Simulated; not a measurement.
# Sn2Ho2W2, r2SCAN: a self-consistent calculation at fixed positions

Program: an electronic-structure code (development build), plane waves with its own PAW datasets. The cell is a known structure type with other elements put in, then strained and with its atoms displaced. It was generated, and needn't be a real material.

## Input

Lengths are in Å, energies in eV and positions fractional. Keys for the starting density, mixing and convergence are left out.

```yaml
crystal:
  lattice:
    - [4.09985, 0.000568, 0.005365]
    - [0.000568, 4.074733, -0.010022]
    - [0.010097, -0.018864, 7.713159]
  atoms:
    - { symbol: Sn, position: [0.24234, 0.24802, 0.255686] }
    - { symbol: Sn, position: [0.760236, 0.74128, 0.747285] }
    - { symbol: Ho, position: [0.249567, 0.264956, 0.653534], spin: 4.0 }
    - { symbol: Ho, position: [0.743011, 0.755381, 0.342221], spin: 4.0 }
    - { symbol: W, position: [0.747835, 0.241807, 0.000502], spin: 1.0 }
    - { symbol: W, position: [0.242117, 0.748255, 0.007387], spin: 1.0 }
kpoints:
  mp_grid: { grid: [5, 5, 3], shift: [0.0, 0.0, 0.5] }
magnetization:
  spin_polarized: true
scf:
  occupations: { method: fermi_dirac, width: 0.048 }
hamiltonian:
  pseudopotentials: { kind: paw }
  xc: r2scan
basis:
  ecutwfc: 500
```

## Result

- Free energy: -55536.3960 eV per cell, -9256.0660 eV per atom (its zero depends on the PAW datasets)
- Energy extrapolated to zero smearing: -55536.3786 eV per cell
- Valence electrons: 98
- k-points at the start of the run: 38
- Spin: collinear
- Total spin moment of the cell: about 8.7 μB

Electrons near each atom are the smooth valence density's integral over a sphere (radii in Å: Sn 1.40, Ho 1.40, W 1.40). The spheres may overlap, only waves up to 11 Å⁻¹ are summed, and the values aren't ionic charges. The spin moments are the program's own, from other spheres that don't overlap.

| Atom | Electrons | Spin moment, μB |
|---|---|---|
| Sn 1 | 12.70 | -0.02 |
| Sn 2 | 12.66 | -0.02 |
| Ho 3 | 18.87 | 4.07 |
| Ho 4 | 18.88 | 4.08 |
| W 5 | 12.36 | 0.02 |
| W 6 | 12.36 | 0.01 |

Long-wave Fourier components of the smooth valence density, as its integral over the cell times exp(-iG·r), in electrons:

| h k l | d, Å | Re | Im |
|---|---|---|---|
| 0 0 1 | 7.713 | 2.92 | -0.91 |
| 1 0 0 | 4.100 | 0.85 | -0.01 |
| 0 1 0 | 4.075 | -1.00 | 0.07 |
| 0 0 2 | 3.857 | -12.9 | -0.87 |
| 1 0 1 | 3.624 | 6.34 | 1.27 |
| 1 0 -1 | 3.616 | -5.07 | -0.18 |
| 0 1 -1 | 3.610 | -5.51 | 2.71 |
| 0 1 1 | 3.596 | 7.31 | -1.75 |
| 1 1 0 | 2.890 | -27.9 | 1.53 |
| 1 -1 0 | 2.890 | 27.8 | 1.60 |
| 1 0 2 | 2.813 | -23.7 | -1.17 |
| 0 1 -2 | 2.808 | 22.9 | -2.23 |
| 1 0 -2 | 2.805 | 22.9 | -0.04 |
| 0 1 2 | 2.794 | -21.1 | 0.87 |

This state isn't known to be the ground state. An open f shell has many self-consistent states, and a run often ends in a higher one.
